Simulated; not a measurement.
# Pb2Cs4Cl11, r2SCAN: a self-consistent calculation at fixed positions

Program: an electronic-structure code (development build), plane waves with its own PAW datasets. The cell is a crystal's, with a point defect. It was generated, and needn't be a real material.

## Input

Lengths are in Å, energies in eV and positions fractional. Keys for the starting density, mixing and convergence are left out.

```yaml
crystal:
  lattice:
    - [-5.00346, 10.327215, 5.1065]
    - [5.357659, 0.042949, 5.3748]
    - [5.510755, 5.472328, -0.110147]
  atoms:
    - { symbol: Pb, position: [0.997164, 0.015283, 0.984662] }
    - { symbol: Pb, position: [0.484729, 0.487629, 0.01791] }
    - { symbol: Cs, position: [0.12117, 0.367628, 0.239885] }
    - { symbol: Cs, position: [0.629115, 0.877659, 0.236421] }
    - { symbol: Cs, position: [0.371987, 0.122628, 0.771811] }
    - { symbol: Cs, position: [0.87647, 0.614007, 0.750968] }
    - { symbol: Cl, position: [0.378951, 0.616913, 0.238308] }
    - { symbol: Cl, position: [0.887301, 0.141897, 0.210309] }
    - { symbol: Cl, position: [0.113521, 0.880168, 0.25925] }
    - { symbol: Cl, position: [0.110076, 0.881357, 0.783127] }
    - { symbol: Cl, position: [0.619506, 0.381019, 0.771648] }
    - { symbol: Cl, position: [0.373745, 0.613406, 0.770513] }
    - { symbol: Cl, position: [0.880744, 0.116102, 0.764523] }
    - { symbol: Cl, position: [0.121877, 0.374488, 0.751811] }
    - { symbol: Cl, position: [0.622028, 0.856177, 0.737153] }
    - { symbol: Cl, position: [0.391459, 0.150094, 0.235794] }
    - { symbol: Cl, position: [0.88003, 0.641986, 0.20966] }
kpoints:
  mp_grid: { grid: [2, 3, 3], shift: [0.5, 0.5, 0.0] }
magnetization:
  spin_polarized: false
scf:
  occupations: { method: gaussian, width: 0.0874 }
  lower_state_search: "off"
hamiltonian:
  pseudopotentials: { kind: paw }
  xc: r2scan
total_charge: 2
basis:
  ecutwfc: 500
```

## Result

- Free energy: -58534.1962 eV per cell, -3443.1880 eV per atom (its zero depends on the PAW datasets)
- Energy extrapolated to zero smearing: -58534.1556 eV per cell
- Valence electrons: 139
- k-points at the start of the run: 9
- Spin: not polarised

Electrons near each atom are the smooth valence density's integral over a sphere (radii in Å: Pb 1.40, Cs 1.40, Cl 1.28). The spheres may overlap, only waves up to 11 Å⁻¹ are summed, and the values aren't ionic charges.

| Atom | Electrons |
|---|---|
| Pb 1 | 11.96 |
| Pb 2 | 11.95 |
| Cs 3 | 6.66 |
| Cs 4 | 6.65 |
| Cs 5 | 6.65 |
| Cs 6 | 6.66 |
| Cl 7 | 6.15 |
| Cl 8 | 6.15 |
| Cl 9 | 6.08 |
| Cl 10 | 6.17 |
| Cl 11 | 6.11 |
| Cl 12 | 6.16 |
| Cl 13 | 6.18 |
| Cl 14 | 6.11 |
| Cl 15 | 6.07 |
| Cl 16 | 6.21 |
| Cl 17 | 6.11 |

Long-wave Fourier components of the smooth valence density, as its integral over the cell times exp(-iG·r), in electrons:

| h k l | d, Å | Re | Im |
|---|---|---|---|
| 1 0 0 | 11.863 | 6.11 | -5.11 |
| 1 0 1 | 6.590 | -2.87 | -2.36 |
| 0 1 1 | 6.532 | 3.31 | -5.29 |
| 0 1 0 | 6.511 | 2.98 | 1.18 |
| 0 0 1 | 6.375 | 31.7 | 6.22 |
| 1 1 1 | 6.203 | 26.6 | 6.88 |
| 1 -1 0 | 6.135 | 26.9 | 7.67 |
| 2 0 0 | 5.932 | 28.2 | 8.47 |
| 1 1 0 | 5.359 | 14.3 | 1.84 |
| 1 -1 -1 | 5.338 | 14.8 | 0.51 |
| 2 0 1 | 5.295 | 25.6 | 4.71 |
| 1 0 -1 | 4.976 | 4.90 | 0.98 |
| 2 1 1 | 4.836 | -6.20 | -4.88 |
| 2 -1 0 | 4.781 | -3.11 | -4.17 |

This state isn't known to be the ground state.
